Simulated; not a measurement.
# Si4Ir8, r2SCAN: a self-consistent calculation at fixed positions

Program: an electronic-structure code (development build), plane waves with its own PAW datasets. The cell is a known structure type with other elements put in, then strained and with its atoms displaced. It was generated, and needn't be a real material.

## Input

Lengths are in Å, energies in eV and positions fractional. Keys for the starting density, mixing and convergence are left out.

```yaml
crystal:
  lattice:
    - [7.575105, -0.053541, 0.068958]
    - [-0.03704, 5.271017, -0.077583]
    - [0.036259, -0.058968, 4.057665]
  atoms:
    - { symbol: Si, position: [0.635056, 0.734166, 0.209211] }
    - { symbol: Si, position: [0.37289, 0.266215, 0.765338] }
    - { symbol: Si, position: [0.086746, 0.785353, 0.718275] }
    - { symbol: Si, position: [0.903516, 0.18538, 0.383247] }
    - { symbol: Ir, position: [0.249805, 0.085013, 0.159905] }
    - { symbol: Ir, position: [0.818261, 0.943523, 0.77983] }
    - { symbol: Ir, position: [0.74976, 0.468382, 0.761476] }
    - { symbol: Ir, position: [0.257897, 0.571394, 0.31444] }
    - { symbol: Ir, position: [0.576994, 0.194948, 0.200071] }
    - { symbol: Ir, position: [0.4767, 0.792147, 0.707923] }
    - { symbol: Ir, position: [0.074333, 0.360846, 0.735978] }
    - { symbol: Ir, position: [0.916083, 0.686947, 0.232382] }
kpoints:
  mp_grid: { grid: [3, 4, 5], shift: [0.0, 0.5, 0.5] }
magnetization:
  spin_polarized: false
scf:
  occupations: { method: fermi_dirac }
  lower_state_search: "off"
hamiltonian:
  pseudopotentials: { kind: paw }
  xc: r2scan
basis:
  ecutwfc: 500
```

## Result

- Free energy: -98143.9870 eV per cell, -8178.6656 eV per atom (its zero depends on the PAW datasets)
- Energy extrapolated to zero smearing: -98143.8815 eV per cell
- Valence electrons: 152
- k-points at the start of the run: 30
- Spin: not polarised

Electrons near each atom are the smooth valence density's integral over a sphere (radii in Å: Si 1.40, Ir 1.40). The spheres may overlap, only waves up to 11 Å⁻¹ are summed, and the values aren't ionic charges.

| Atom | Electrons |
|---|---|
| Si 1 | 4.59 |
| Si 2 | 4.42 |
| Si 3 | 4.53 |
| Si 4 | 4.58 |
| Ir 5 | 16.43 |
| Ir 6 | 16.80 |
| Ir 7 | 16.50 |
| Ir 8 | 16.36 |
| Ir 9 | 16.23 |
| Ir 10 | 16.25 |
| Ir 11 | 16.80 |
| Ir 12 | 16.77 |

Long-wave Fourier components of the smooth valence density, as the integral over the cell of the density times exp(-iG·r), in electrons:

| h k l | d, Å | Re | Im |
|---|---|---|---|
| 1 0 0 | 7.574 | 4.86 | 4.67 |
| 0 1 0 | 5.269 | -6.13 | 3.79 |
| 1 -1 0 | 4.353 | -5.52 | 0.16 |
| 1 1 0 | 4.298 | -18.4 | 3.58 |
| 0 0 1 | 4.056 | 4.72 | 3.62 |
| 2 0 0 | 3.787 | -11.3 | 4.67 |
| 1 0 1 | 3.602 | -21.4 | 8.75 |
| 1 0 -1 | 3.549 | 20.2 | -0.72 |
| 0 1 -1 | 3.260 | 12.9 | -4.36 |
| 0 1 1 | 3.170 | 7.01 | -10.3 |
| 2 -1 0 | 3.095 | 27.5 | 1.86 |
| 2 1 0 | 3.055 | -21.0 | 10.9 |
| 1 -1 1 | 3.019 | -22.8 | -11.2 |
| 1 1 -1 | 2.970 | -31.5 | 0.66 |

This state isn't known to be the ground state.
